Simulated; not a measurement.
# La3Ga3Mg3, a composed functional: a self-consistent calculation at fixed positions

Program: an electronic-structure code (development build), plane waves with its own PAW datasets. The cell is a known structure type with other elements put in, at an estimated volume. It was generated, and needn't be a real material.

## Input

Lengths are in Å, energies in eV and positions fractional. Keys for the starting density, mixing and convergence are left out.

```yaml
crystal:
  lattice:
    - [3.753637, 6.501485, 0.0]
    - [-3.753637, 6.501485, 0.0]
    - [0.0, 0.0, 4.548129]
  atoms:
    - { symbol: La, position: [0.4232, 0.5768, 0.0] }
    - { symbol: La, position: [0.5768, 0.0, 0.0] }
    - { symbol: La, position: [0.0, 0.4232, 0.0] }
    - { symbol: Ga, position: [0.0, 0.0, 0.0] }
    - { symbol: Ga, position: [0.3333, 0.3334, 0.5] }
    - { symbol: Ga, position: [0.6667, 0.6666, 0.5] }
    - { symbol: Mg, position: [0.7567, 0.2433, 0.5] }
    - { symbol: Mg, position: [0.2433, 0.0, 0.5] }
    - { symbol: Mg, position: [0.0, 0.7567, 0.5] }
kpoints:
  mp_grid: { grid: [2, 2, 2], shift: [0, 0, 0] }
magnetization:
  spin_polarized: false
scf:
  occupations: { method: fermi_dirac, width: 0.0266 }
hamiltonian:
  pseudopotentials: { kind: paw }
  xc: { exchange: pbesol, correlation: pbesol, exx: { coeff: 0.261 } }
basis:
  ecutwfc: 420
```

## Result

The hybrid ran on the mesh above. Its free energy and density were then corrected to a 3×3×4 mesh, by adding the change that a PBEsol run showed between the two meshes.

- Free energy: -35591.8970 eV per cell, -3954.6552 eV per atom (its zero depends on the PAW datasets)
- Valence electrons: 102
- k-points at the start of the run: 6
- Spin: not polarised

Electrons near each atom are the smooth valence density's integral over a sphere (radii in Å: La 1.40, Ga 1.40, Mg 1.40). The spheres may overlap, only waves up to 11 Å⁻¹ are summed, and the values aren't ionic charges.

| Atom | Electrons |
|---|---|
| La 1 | 8.19 |
| La 2 | 8.19 |
| La 3 | 8.19 |
| Ga 4 | 12.07 |
| Ga 5 | 12.12 |
| Ga 6 | 12.12 |
| Mg 7 | 8.95 |
| Mg 8 | 8.95 |
| Mg 9 | 8.95 |

Long-wave Fourier components of the smooth valence density, as its integral over the cell times exp(-iG·r), in electrons:

| h k l | d, Å | Re | Im |
|---|---|---|---|
| 0 1 0 | 6.502 | 3.10 | 0.00 |
| 1 0 0 | 6.502 | 3.12 | 0.00 |
| 1 1 0 | 6.502 | 3.12 | 0.00 |
| 0 0 1 | 4.548 | -15.7 | 0.00 |
| 1 2 0 | 3.754 | 17.2 | -5.34 |
| 1 -1 0 | 3.754 | 17.2 | -5.34 |
| 2 1 0 | 3.754 | 17.2 | 5.34 |
| 0 1 1 | 3.727 | 7.79 | 0.00 |
| 0 1 -1 | 3.727 | 7.79 | 0.00 |
| 1 0 1 | 3.727 | 7.78 | 0.00 |
| 1 0 -1 | 3.727 | 7.78 | 0.00 |
| 1 1 1 | 3.727 | 7.78 | 0.00 |
| 1 1 -1 | 3.727 | 7.78 | 0.00 |
| 0 2 0 | 3.251 | 2.18 | 0.00 |

This state isn't known to be the ground state.
